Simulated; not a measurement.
# Bi2Ir2, r2SCAN: a self-consistent calculation at fixed positions

Program: an electronic-structure code (development build), plane waves with its own PAW datasets. The cell is a known structure type with other elements put in, at an estimated volume. It was generated, and needn't be a real material.

## Input

Lengths are in Å, energies in eV and positions fractional. Keys for the starting density, mixing and convergence are left out.

```yaml
crystal:
  lattice:
    - [4.90770651, 0.0, 0.0]
    - [0.0, 4.90770651, 0.0]
    - [0.0, 0.0, 4.11782669]
  atoms:
    - { symbol: Bi, position: [0.0, 0.5, 0.5] }
    - { symbol: Bi, position: [0.5, 0.0, 0.5] }
    - { symbol: Ir, position: [0.0, 0.0, 0.0] }
    - { symbol: Ir, position: [0.5, 0.5, 0.0] }
kpoints:
  mp_grid: { grid: [4, 4, 5], shift: [0.5, 0.5, 0.0] }
magnetization:
  spin_polarized: false
scf:
  occupations: { method: fermi_dirac }
  lower_state_search: "off"
hamiltonian:
  pseudopotentials: { kind: paw }
  xc: r2scan
basis:
  ecutwfc: 500
```

## Result

- Free energy: -48715.8212 eV per cell, -12178.9553 eV per atom (its zero depends on the PAW datasets)
- Energy extrapolated to zero smearing: -48715.7799 eV per cell
- Valence electrons: 64
- k-points at the start of the run: 9
- Spin: not polarised

Electrons near each atom are the smooth valence density's integral over a sphere (radii in Å: Bi 1.40, Ir 1.40). The spheres may overlap, only waves up to 11 Å⁻¹ are summed, and the values aren't ionic charges.

| Atom | Electrons |
|---|---|
| Bi 1 | 12.65 |
| Bi 2 | 12.65 |
| Ir 3 | 15.58 |
| Ir 4 | 15.58 |

Long-wave Fourier components of the smooth valence density, as its integral over the cell times exp(-iG·r), in electrons:

| h k l | d, Å | Re | Im |
|---|---|---|---|
| 0 0 1 | 4.118 | 4.85 | 0.00 |
| 1 1 0 | 3.470 | 4.58 | 0.00 |
| 1 -1 0 | 3.470 | 4.58 | 0.00 |
| 1 1 1 | 2.654 | 31.0 | 0.00 |
| 1 1 -1 | 2.654 | 31.0 | 0.00 |
| 1 -1 1 | 2.654 | 31.0 | 0.00 |
| 1 -1 -1 | 2.654 | 31.0 | 0.00 |
| 0 2 0 | 2.454 | 28.1 | 0.00 |
| 2 0 0 | 2.454 | 28.1 | 0.00 |
| 0 2 1 | 2.108 | 2.80 | 0.00 |
| 0 2 -1 | 2.108 | 2.80 | 0.00 |
| 2 0 1 | 2.108 | 2.80 | 0.00 |
| 2 0 -1 | 2.108 | 2.80 | 0.00 |
| 0 0 2 | 2.059 | 21.2 | 0.00 |

This state isn't known to be the ground state.
